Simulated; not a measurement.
# Zr, PBE: a self-consistent calculation at fixed positions

Program: an electronic-structure code (development build), plane waves with its own PAW datasets. The system is an isolated atom, molecule or cluster in a periodic box.

## Input

Lengths are in Å, energies in eV and positions fractional. Keys for the starting density, mixing and convergence are left out.

```yaml
crystal:
  lattice:
    - [9.616204, 0.0, 0.0]
    - [0.0, 9.359749, 0.0]
    - [0.0, 0.0, 9.707357]
  atoms:
    - { symbol: Zr, position: [0.5, 0.5, 0.5], spin: 2.0 }
kpoints:
  mp_grid: { grid: [1, 1, 1], shift: [0.0, 0.0, 0.0] }
magnetization:
  spin_polarized: true
scf:
  occupations: { method: cold, width: 0.1226 }
hamiltonian:
  pseudopotentials: { kind: paw }
  xc: pbe
basis:
  ecutwfc: 420
```

## Result

- Free energy: -4177.6681 eV per cell, -4177.6681 eV per atom (its zero depends on the PAW datasets)
- Energy extrapolated to zero smearing: -4177.6681 eV per cell
- Valence electrons: 12
- k-points at the start of the run: 1 (the crystal's symmetry wasn't imposed)
- Spin: collinear
- Total spin moment of the cell: about 4.0 μB

Electrons near each atom are the smooth valence density's integral over a sphere (radii in Å: Zr 1.40). The spheres may overlap, only waves up to 11 Å⁻¹ are summed, and the values aren't ionic charges. The spin moments are the program's own, from other spheres that don't overlap.

| Atom | Electrons | Spin moment, μB |
|---|---|---|
| Zr 1 | 9.98 | 3.97 |

Long-wave Fourier components of the smooth valence density, as its integral over the cell times exp(-iG·r), in electrons:

| h k l | d, Å | Re | Im |
|---|---|---|---|
| 0 0 1 | 9.707 | -11.0 | 0.00 |
| 1 0 0 | 9.616 | -11.0 | 0.00 |
| 0 1 0 | 9.360 | -10.9 | 0.00 |
| 1 0 1 | 6.832 | 10.1 | 0.00 |
| 1 0 -1 | 6.832 | 10.1 | 0.00 |
| 0 1 1 | 6.738 | 10.1 | 0.00 |
| 0 1 -1 | 6.738 | 10.1 | 0.00 |
| 1 1 0 | 6.707 | 10.1 | 0.00 |
| 1 -1 0 | 6.707 | 10.1 | 0.00 |
| 1 1 1 | 5.518 | -9.37 | 0.00 |
| 1 1 -1 | 5.518 | -9.37 | 0.00 |
| 1 -1 1 | 5.518 | -9.34 | 0.00 |
| 1 -1 -1 | 5.518 | -9.34 | 0.00 |
| 0 0 2 | 4.854 | 8.83 | 0.00 |

This state isn't known to be the ground state.
